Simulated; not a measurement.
# Cd2P2Se6, a composed functional: a self-consistent calculation at fixed positions

Program: an electronic-structure code (development build), plane waves with its own PAW datasets. The cell is a known structure type with other elements put in, at an estimated volume. It was generated, and needn't be a real material.

## Input

Lengths are in Å, energies in eV and positions fractional. Keys for the starting density, mixing and convergence are left out.

```yaml
crystal:
  lattice:
    - [3.281258, 5.683303, 0.0]
    - [-3.281258, 5.683303, 0.0]
    - [-3.281258, 1.894431, 6.850016]
  atoms:
    - { symbol: Cd, position: [0.3291, 0.3418, 0.9873] }
    - { symbol: Cd, position: [0.67128, 0.65744, 0.01394] }
    - { symbol: P, position: [0.0567, 0.8866, 0.17] }
    - { symbol: P, position: [0.9424, 0.1152, 0.8271] }
    - { symbol: Se, position: [0.7651, 0.1362, 0.2603] }
    - { symbol: Se, position: [0.0987, 0.5048, 0.2603] }
    - { symbol: Se, position: [0.3965, 0.8384, 0.2603] }
    - { symbol: Se, position: [0.2303, 0.8648, 0.7413] }
    - { symbol: Se, position: [0.9049, 0.489, 0.7413] }
    - { symbol: Se, position: [0.6061, 0.1636, 0.7413] }
kpoints:
  mp_grid: { grid: [4, 4, 3], shift: [0.0, 0.0, 0.0] }
magnetization:
  spin_polarized: false
scf:
  occupations: { method: fermi_dirac, width: 0.0768 }
  lower_state_search: "off"
hamiltonian:
  pseudopotentials: { kind: paw }
  xc: { exchange: r2scan, correlation: pbesol }
basis:
  ecutwfc: 500
```

## Result

- Free energy: -50985.8595 eV per cell, -5098.5860 eV per atom (its zero depends on the PAW datasets)
- Energy extrapolated to zero smearing: -50985.8595 eV per cell
- Valence electrons: 146
- k-points at the start of the run: 26
- Spin: not polarised

Electrons near each atom are the smooth valence density's integral over a sphere (radii in Å: Cd 1.40, P 1.39, Se 1.40). The spheres may overlap, only waves up to 11 Å⁻¹ are summed, and the values aren't ionic charges.

| Atom | Electrons |
|---|---|
| Cd 1 | 18.53 |
| Cd 2 | 18.52 |
| P 3 | 5.12 |
| P 4 | 5.25 |
| Se 5 | 15.14 |
| Se 6 | 15.15 |
| Se 7 | 15.15 |
| Se 8 | 15.18 |
| Se 9 | 15.17 |
| Se 10 | 15.18 |

Long-wave Fourier components of the smooth valence density, as the integral over the cell of the density times exp(-iG·r), in electrons:

| h k l | d, Å | Re | Im |
|---|---|---|---|
| 0 0 1 | 6.850 | 34.8 | -0.08 |
| 0 1 1 | 5.478 | -6.04 | 0.01 |
| 1 0 0 | 5.478 | -6.05 | 0.00 |
| 1 1 0 | 5.478 | -6.05 | 0.00 |
| 0 1 0 | 4.973 | -8.61 | -0.76 |
| 1 0 -1 | 4.973 | -8.62 | -0.77 |
| 1 1 1 | 4.973 | -8.62 | 0.76 |
| 1 1 -1 | 3.811 | -16.5 | -0.74 |
| 0 1 2 | 3.811 | -16.5 | 0.74 |
| 1 0 1 | 3.811 | -16.5 | 0.74 |
| 0 0 2 | 3.425 | -43.6 | 0.43 |
| 0 1 -1 | 3.330 | -22.2 | -0.05 |
| 1 0 -2 | 3.330 | -22.2 | -0.06 |
| 1 1 2 | 3.330 | -22.2 | 0.06 |

This state isn't known to be the ground state.
